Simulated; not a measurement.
# Cu4Sn2S6, r2SCAN: a self-consistent calculation at fixed positions

Program: an electronic-structure code (development build), plane waves with its own PAW datasets. The cell is a crystal's, with a point defect. It was generated, and needn't be a real material.

## Input

Lengths are in Å, energies in eV and positions fractional. Keys for the starting density, mixing and convergence are left out.

```yaml
crystal:
  lattice:
    - [3.429883, 5.839021, 0.028198]
    - [3.397245, -5.820171, -0.000523]
    - [2.255156, -0.009341, -6.320402]
  atoms:
    - { symbol: Cu, position: [0.06388, 0.888069, 0.979186] }
    - { symbol: Cu, position: [0.934279, 0.108446, 0.417934] }
    - { symbol: Cu, position: [0.768379, 0.261613, 0.942317] }
    - { symbol: Cu, position: [0.255534, 0.778626, 0.452826] }
    - { symbol: Sn, position: [0.43486, 0.600016, 0.968707] }
    - { symbol: S, position: [0.592033, 0.428365, 0.423835] }
    - { symbol: S, position: [0.825849, 0.98563, 0.825974] }
    - { symbol: S, position: [0.996022, 0.86772, 0.330201] }
    - { symbol: S, position: [0.629618, 0.072687, 0.342979] }
    - { symbol: S, position: [0.137812, 0.679309, 0.781925] }
    - { symbol: S, position: [0.409775, 0.213143, 0.885382] }
    - { symbol: Sn, position: [0.265082, 0.459364, 0.364944] }
kpoints:
  mp_grid: { grid: [3, 3, 3], shift: [0.0, 0.5, 0.5] }
magnetization:
  spin_polarized: false
scf:
  occupations: { method: fermi_dirac }
  lower_state_search: "off"
hamiltonian:
  pseudopotentials: { kind: paw }
  xc: r2scan
total_charge: -2
basis:
  ecutwfc: 500
```

## Result

- Free energy: -44020.6484 eV per cell, -3668.3874 eV per atom (its zero depends on the PAW datasets)
- Energy extrapolated to zero smearing: -44020.5584 eV per cell
- Valence electrons: 142
- k-points at the start of the run: 14
- Spin: not polarised

Electrons near each atom are the smooth valence density's integral over a sphere (radii in Å: Cu 1.40, Sn 1.40, S 1.32). The spheres may overlap, only waves up to 11 Å⁻¹ are summed, and the values aren't ionic charges.

| Atom | Electrons |
|---|---|
| Cu 1 | 18.96 |
| Cu 2 | 19.41 |
| Cu 3 | 18.48 |
| Cu 4 | 19.18 |
| Sn 5 | 12.32 |
| S 6 | 5.23 |
| S 7 | 5.45 |
| S 8 | 5.59 |
| S 9 | 5.51 |
| S 10 | 5.55 |
| S 11 | 5.39 |
| Sn 12 | 12.74 |

Long-wave Fourier components of the smooth valence density, as its integral over the cell times exp(-iG·r), in electrons:

| h k l | d, Å | Re | Im |
|---|---|---|---|
| 0 0 1 | 6.329 | 2.98 | -10.3 |
| 1 -1 0 | 5.830 | -8.14 | 11.6 |
| 1 0 0 | 5.653 | 20.4 | -11.9 |
| 0 1 0 | 5.620 | 15.1 | 3.27 |
| 1 0 1 | 4.995 | -12.2 | 14.5 |
| 0 1 1 | 4.989 | -2.24 | -5.77 |
| 1 -1 -1 | 4.298 | -7.55 | -13.2 |
| 1 -1 1 | 4.277 | 15.3 | -26.8 |
| 1 0 -1 | 3.716 | 5.81 | 20.5 |
| 0 1 -1 | 3.700 | -2.19 | -3.33 |
| 1 1 1 | 3.355 | 8.72 | -1.28 |
| 2 -1 0 | 3.337 | 1.82 | -8.06 |
| 1 -2 0 | 3.317 | -13.2 | -11.2 |
| 1 1 0 | 3.220 | 69.4 | 13.3 |

This state isn't known to be the ground state.
